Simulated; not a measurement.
# Ga2Na2Br4K4, r2SCAN +U: a self-consistent calculation at fixed positions

Program: an electronic-structure code (development build), plane waves with its own PAW datasets. The cell is a known structure type with other elements put in, then strained and with its atoms displaced. It was generated, and needn't be a real material.

## Input

Lengths are in Å, energies in eV and positions fractional. Keys for the starting density, mixing and convergence are left out.

```yaml
crystal:
  lattice:
    - [0.012742, 0.006193, 6.683601]
    - [7.010757, -0.037497, 0.013164]
    - [3.457927, 7.53041, -3.328209]
  atoms:
    - { symbol: Ga, position: [0.751412, 0.522619, 0.990957] }
    - { symbol: Ga, position: [0.290052, 0.466631, 0.027699] }
    - { symbol: Na, position: [0.256498, 0.003915, 0.009735] }
    - { symbol: Na, position: [0.767323, 0.047313, 0.985386] }
    - { symbol: Br, position: [0.539785, 0.58728, 0.184544] }
    - { symbol: Br, position: [0.418883, 0.353595, 0.836054] }
    - { symbol: Br, position: [0.897906, 0.796009, 0.827289] }
    - { symbol: Br, position: [0.09172, 0.225231, 0.187912] }
    - { symbol: K, position: [0.851467, 0.431979, 0.665875] }
    - { symbol: K, position: [0.131937, 0.616243, 0.322878] }
    - { symbol: K, position: [0.679746, 0.05294, 0.349734] }
    - { symbol: K, position: [0.318568, 0.949341, 0.666968] }
kpoints:
  mp_grid: { grid: [3, 3, 3], shift: [0.0, 0.0, 0.5] }
magnetization:
  spin_polarized: false
scf:
  occupations: { method: gaussian, width: 0.0473 }
  lower_state_search: "off"
hamiltonian:
  pseudopotentials: { kind: paw }
  xc: r2scan
  hubbard:
    projectors: all-electron-ortho-atomic
    sites: [{ species: Ga, l: d, u_eff: 4.51 }]
basis:
  ecutwfc: 500
```

## Result

- Free energy: -27900.9486 eV per cell, -2325.0790 eV per atom (its zero depends on the PAW datasets)
- Energy extrapolated to zero smearing: -27900.9441 eV per cell
- Valence electrons: 108
- k-points at the start of the run: 14
- Spin: not polarised

Electrons near each atom are the smooth valence density's integral over a sphere (radii in Å: Ga 1.40, Na 1.40, Br 1.40, K 1.40). The spheres may overlap, only waves up to 11 Å⁻¹ are summed, and the values aren't ionic charges.

| Atom | Electrons |
|---|---|
| Ga 1 | 12.10 |
| Ga 2 | 12.41 |
| Na 3 | 8.32 |
| Na 4 | 8.33 |
| Br 5 | 6.31 |
| Br 6 | 6.20 |
| Br 7 | 6.18 |
| Br 8 | 6.20 |
| K 9 | 7.83 |
| K 10 | 7.85 |
| K 11 | 7.85 |
| K 12 | 7.83 |

Eigenvalues of the Hubbard occupation matrices (for one spin):

- Ga 1 3d: 1.00 1.00 1.00 1.00 1.00
- Ga 2 3d: 1.00 1.00 1.00 1.00 1.00

Long-wave Fourier components of the smooth valence density, as its integral over the cell times exp(-iG·r), in electrons:

| h k l | d, Å | Re | Im |
|---|---|---|---|
| 0 0 1 | 7.552 | 35.4 | -1.56 |
| 0 1 0 | 6.385 | -11.3 | -3.28 |
| 0 1 1 | 6.333 | -12.2 | -1.33 |
| 1 0 0 | 6.116 | -0.18 | -0.26 |
| 1 0 -1 | 6.108 | 0.68 | -1.37 |
| 1 1 0 | 4.847 | -1.30 | 1.24 |
| 1 -1 -1 | 4.828 | 1.26 | -0.66 |
| 0 1 -1 | 4.110 | -9.48 | -6.49 |
| 1 1 -1 | 4.090 | -5.89 | 3.50 |
| 1 -1 0 | 4.084 | -1.14 | -3.46 |
| 0 1 2 | 4.069 | -6.68 | 1.64 |
| 1 1 1 | 4.068 | 11.4 | -2.31 |
| 1 -1 -2 | 4.052 | 7.80 | 0.48 |
| 1 0 1 | 4.025 | -7.46 | -0.74 |

This state isn't known to be the ground state.
